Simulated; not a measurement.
# Hg2S2O10, PBE: a self-consistent calculation at fixed positions

Program: an electronic-structure code (development build), plane waves with its own PAW datasets. The cell is a known structure type with other elements put in, then strained and with its atoms displaced. It was generated, and needn't be a real material.

## Input

Lengths are in Å, energies in eV and positions fractional. Keys for the starting density, mixing and convergence are left out.

```yaml
crystal:
  lattice:
    - [5.50876, -0.018945, 0.015451]
    - [-0.032502, 9.132933, 0.00516]
    - [-0.248667, 0.003259, 4.256962]
  atoms:
    - { symbol: Hg, position: [0.031401, 0.000917, 0.000949] }
    - { symbol: Hg, position: [0.982923, 0.498048, 0.001229] }
    - { symbol: S, position: [0.689152, 0.263764, 0.40764] }
    - { symbol: S, position: [0.317971, 0.754693, 0.610112] }
    - { symbol: O, position: [0.755527, 0.259548, 0.006502] }
    - { symbol: O, position: [0.23396, 0.764573, 0.991279] }
    - { symbol: O, position: [0.887253, 0.097854, 0.519076] }
    - { symbol: O, position: [0.098694, 0.60749, 0.499144] }
    - { symbol: O, position: [0.136424, 0.896266, 0.519883] }
    - { symbol: O, position: [0.860809, 0.401611, 0.47069] }
    - { symbol: O, position: [0.293021, 0.077517, 0.063401] }
    - { symbol: O, position: [0.721186, 0.571342, 0.974531] }
    - { symbol: O, position: [0.715695, 0.907341, 0.991322] }
    - { symbol: O, position: [0.285623, 0.405603, 0.036719] }
kpoints:
  mp_grid: { grid: [3, 2, 4], shift: [0.5, 0.5, 0.5] }
magnetization:
  spin_polarized: false
scf:
  occupations: { method: fermi_dirac }
  lower_state_search: "off"
hamiltonian:
  pseudopotentials: { kind: paw }
  xc: pbe
basis:
  ecutwfc: 420
```

## Result

- Free energy: -35070.0289 eV per cell, -2505.0021 eV per atom (its zero depends on the PAW datasets)
- Energy extrapolated to zero smearing: -35069.7682 eV per cell
- Valence electrons: 112
- k-points at the start of the run: 12
- Spin: not polarised

Electrons near each atom are the smooth valence density's integral over a sphere (radii in Å: Hg 1.40, S 1.32, O 0.95). The spheres may overlap, only waves up to 11 Å⁻¹ are summed, and the values aren't ionic charges.

| Atom | Electrons |
|---|---|
| Hg 1 | 19.63 |
| Hg 2 | 19.80 |
| S 3 | 6.09 |
| S 4 | 6.00 |
| O 5 | 5.51 |
| O 6 | 5.57 |
| O 7 | 5.43 |
| O 8 | 5.48 |
| O 9 | 5.64 |
| O 10 | 5.75 |
| O 11 | 5.83 |
| O 12 | 5.87 |
| O 13 | 5.37 |
| O 14 | 5.43 |

Long-wave Fourier components of the smooth valence density, as its integral over the cell times exp(-iG·r), in electrons:

| h k l | d, Å | Re | Im |
|---|---|---|---|
| 0 1 0 | 9.133 | -0.07 | -0.14 |
| 1 0 0 | 5.500 | 41.4 | -0.82 |
| 1 -1 0 | 4.726 | -16.5 | -8.59 |
| 1 1 0 | 4.697 | 15.4 | -7.15 |
| 0 2 0 | 4.566 | 29.8 | 3.89 |
| 0 0 1 | 4.258 | 34.5 | -1.61 |
| 0 1 1 | 3.861 | -6.88 | 0.27 |
| 0 1 -1 | 3.857 | 6.83 | -1.27 |
| 1 -2 0 | 3.525 | 30.6 | 1.27 |
| 1 2 0 | 3.502 | 30.6 | -1.64 |
| 1 0 -1 | 3.461 | 11.3 | -1.67 |
| 1 0 1 | 3.280 | 11.4 | -0.72 |
| 1 -1 -1 | 3.242 | 12.5 | -3.51 |
| 1 1 -1 | 3.231 | -11.6 | -6.43 |

This state isn't known to be the ground state.
